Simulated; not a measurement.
# La2Cu8P6, BLYP: a self-consistent calculation at fixed positions

Program: an electronic-structure code (development build), plane waves with its own PAW datasets. The cell is strained, with displaced atoms. It was generated, and needn't be a real material.

## Input

Lengths are in Å, energies in eV and positions fractional. Keys for the starting density, mixing and convergence are left out.

```yaml
crystal:
  lattice:
    - [5.702883, 0.010562, 0.041102]
    - [0.010562, 5.740671, -0.0543]
    - [0.052214, -0.06898, 7.269962]
  atoms:
    - { symbol: La, position: [0.283997, 0.224958, 0.041589] }
    - { symbol: La, position: [0.764643, 0.768207, 0.978409] }
    - { symbol: Cu, position: [0.466993, 0.011774, 0.682231] }
    - { symbol: Cu, position: [0.476774, 0.448865, 0.654753] }
    - { symbol: Cu, position: [0.050889, 0.498946, 0.664708] }
    - { symbol: Cu, position: [0.036631, 0.01613, 0.684536] }
    - { symbol: Cu, position: [0.986847, 0.999102, 0.327266] }
    - { symbol: Cu, position: [0.998642, 0.527699, 0.325842] }
    - { symbol: Cu, position: [0.506855, 0.522443, 0.327214] }
    - { symbol: Cu, position: [0.50111, 0.001071, 0.312942] }
    - { symbol: P, position: [0.751349, 0.233096, 0.831711] }
    - { symbol: P, position: [0.254476, 0.722488, 0.842964] }
    - { symbol: P, position: [0.243967, 0.75543, 0.162227] }
    - { symbol: P, position: [0.753783, 0.258428, 0.161777] }
    - { symbol: P, position: [0.244406, 0.260977, 0.469597] }
    - { symbol: P, position: [0.776353, 0.748796, 0.507079] }
kpoints:
  mp_grid: { grid: [3, 3, 3], shift: [0.5, 0.0, 0.5] }
magnetization:
  spin_polarized: false
scf:
  occupations: { method: fermi_dirac, width: 0.0488 }
  lower_state_search: "off"
hamiltonian:
  pseudopotentials: { kind: paw }
  xc: blyp
basis:
  ecutwfc: 420
```

## Result

- Free energy: -70173.7267 eV per cell, -4385.8579 eV per atom (its zero depends on the PAW datasets)
- Energy extrapolated to zero smearing: -70173.7125 eV per cell
- Valence electrons: 204
- k-points at the start of the run: 14
- Spin: not polarised

Electrons near each atom are the smooth valence density's integral over a sphere (radii in Å: La 1.40, Cu 1.40, P 1.39). The spheres may overlap, only waves up to 11 Å⁻¹ are summed, and the values aren't ionic charges.

| Atom | Electrons |
|---|---|
| La 1 | 8.44 |
| La 2 | 8.36 |
| Cu 3 | 18.88 |
| Cu 4 | 18.97 |
| Cu 5 | 19.05 |
| Cu 6 | 18.89 |
| Cu 7 | 19.01 |
| Cu 8 | 19.10 |
| Cu 9 | 18.90 |
| Cu 10 | 18.90 |
| P 11 | 4.82 |
| P 12 | 5.00 |
| P 13 | 5.00 |
| P 14 | 4.87 |
| P 15 | 5.16 |
| P 16 | 4.89 |

Long-wave Fourier components of the smooth valence density, as its integral over the cell times exp(-iG·r), in electrons:

| h k l | d, Å | Re | Im |
|---|---|---|---|
| 0 0 1 | 7.268 | -48.0 | -2.91 |
| 0 1 0 | 5.740 | 2.81 | -3.23 |
| 1 0 0 | 5.702 | -0.89 | -13.1 |
| 0 1 -1 | 4.547 | -1.58 | 0.30 |
| 1 0 1 | 4.518 | 10.6 | 6.84 |
| 0 1 1 | 4.464 | 15.3 | 3.84 |
| 1 0 -1 | 4.455 | -12.8 | 5.09 |
| 1 1 0 | 4.053 | -8.15 | 8.92 |
| 1 -1 0 | 4.037 | 7.32 | -6.02 |
| 0 0 2 | 3.634 | -62.2 | -2.44 |
| 1 -1 1 | 3.565 | -0.42 | 0.47 |
| 1 1 -1 | 3.545 | 1.76 | -2.95 |
| 1 1 1 | 3.535 | -4.16 | -3.05 |
| 1 -1 -1 | 3.495 | -4.96 | 0.15 |

This state isn't known to be the ground state.
